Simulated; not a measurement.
# Ge4Ce2Ni2, a composed functional: a self-consistent calculation at fixed positions

Program: an electronic-structure code (development build), plane waves with its own PAW datasets. The cell matches entry 1528026 of the Crystallography Open Database, at 1.000 times its volume per atom.

## Input

Lengths are in Å, energies in eV and positions fractional. Keys for the starting density, mixing and convergence are left out.

```yaml
crystal:
  lattice:
    - [2.11950865, 8.37693898, 0.0]
    - [2.11950865, -8.37693898, 0.0]
    - [0.0, 0.0, -4.20031898]
  atoms:
    - { symbol: Ge, position: [0.4572, 0.5428, 0.75] }
    - { symbol: Ge, position: [0.5428, 0.4572, 0.25] }
    - { symbol: Ce, position: [0.1087, 0.8913, 0.75] }
    - { symbol: Ce, position: [0.8913, 0.1087, 0.25] }
    - { symbol: Ge, position: [0.7483, 0.2517, 0.75] }
    - { symbol: Ge, position: [0.2517, 0.7483, 0.25] }
    - { symbol: Ni, position: [0.3179, 0.6821, 0.75] }
    - { symbol: Ni, position: [0.6821, 0.3179, 0.25] }
kpoints:
  mp_grid: { grid: [5, 5, 4], shift: [0.5, 0.5, 0.0] }
magnetization:
  spin_polarized: false
scf:
  occupations: { method: methfessel_paxton, width: 0.2314 }
  lower_state_search: "off"
hamiltonian:
  pseudopotentials: { kind: paw }
  xc: { exchange: rpbe, correlation: lda }
basis:
  ecutwfc: 420
```

## Result

- Free energy: -42402.5940 eV per cell, -5300.3242 eV per atom (its zero depends on the PAW datasets)
- Energy extrapolated to zero smearing: -42402.6361 eV per cell
- Valence electrons: 116
- k-points at the start of the run: 27
- Spin: not polarised

Electrons near each atom are the smooth valence density's integral over a sphere (radii in Å: Ge 1.40, Ce 1.40, Ni 1.38). The spheres may overlap, only waves up to 11 Å⁻¹ are summed, and the values aren't ionic charges.

| Atom | Electrons |
|---|---|
| Ge 1 | 13.23 |
| Ge 2 | 13.23 |
| Ce 3 | 9.38 |
| Ce 4 | 9.38 |
| Ge 5 | 13.30 |
| Ge 6 | 13.30 |
| Ni 7 | 18.07 |
| Ni 8 | 18.07 |

Long-wave Fourier components of the smooth valence density, as its integral over the cell times exp(-iG·r), in electrons:

| h k l | d, Å | Re | Im |
|---|---|---|---|
| 1 -1 0 | 8.377 | -22.2 | 0.00 |
| 2 -2 0 | 4.189 | 16.2 | 0.00 |
| 0 1 0 | 4.109 | -23.9 | 0.00 |
| 1 0 0 | 4.109 | -23.9 | 0.00 |
| 1 -1 1 | 3.755 | -21.0 | 0.00 |
| 1 -1 -1 | 3.755 | 21.0 | 0.00 |
| 1 -2 0 | 3.377 | 8.96 | 0.00 |
| 2 -1 0 | 3.377 | 8.96 | 0.00 |
| 2 -2 1 | 2.966 | 12.6 | 0.00 |
| 2 -2 -1 | 2.966 | -12.6 | 0.00 |
| 0 1 1 | 2.937 | -16.0 | 0.00 |
| 0 1 -1 | 2.937 | 16.0 | 0.00 |
| 1 0 1 | 2.937 | 16.0 | 0.00 |
| 1 0 -1 | 2.937 | -16.0 | 0.00 |

This state isn't known to be the ground state.
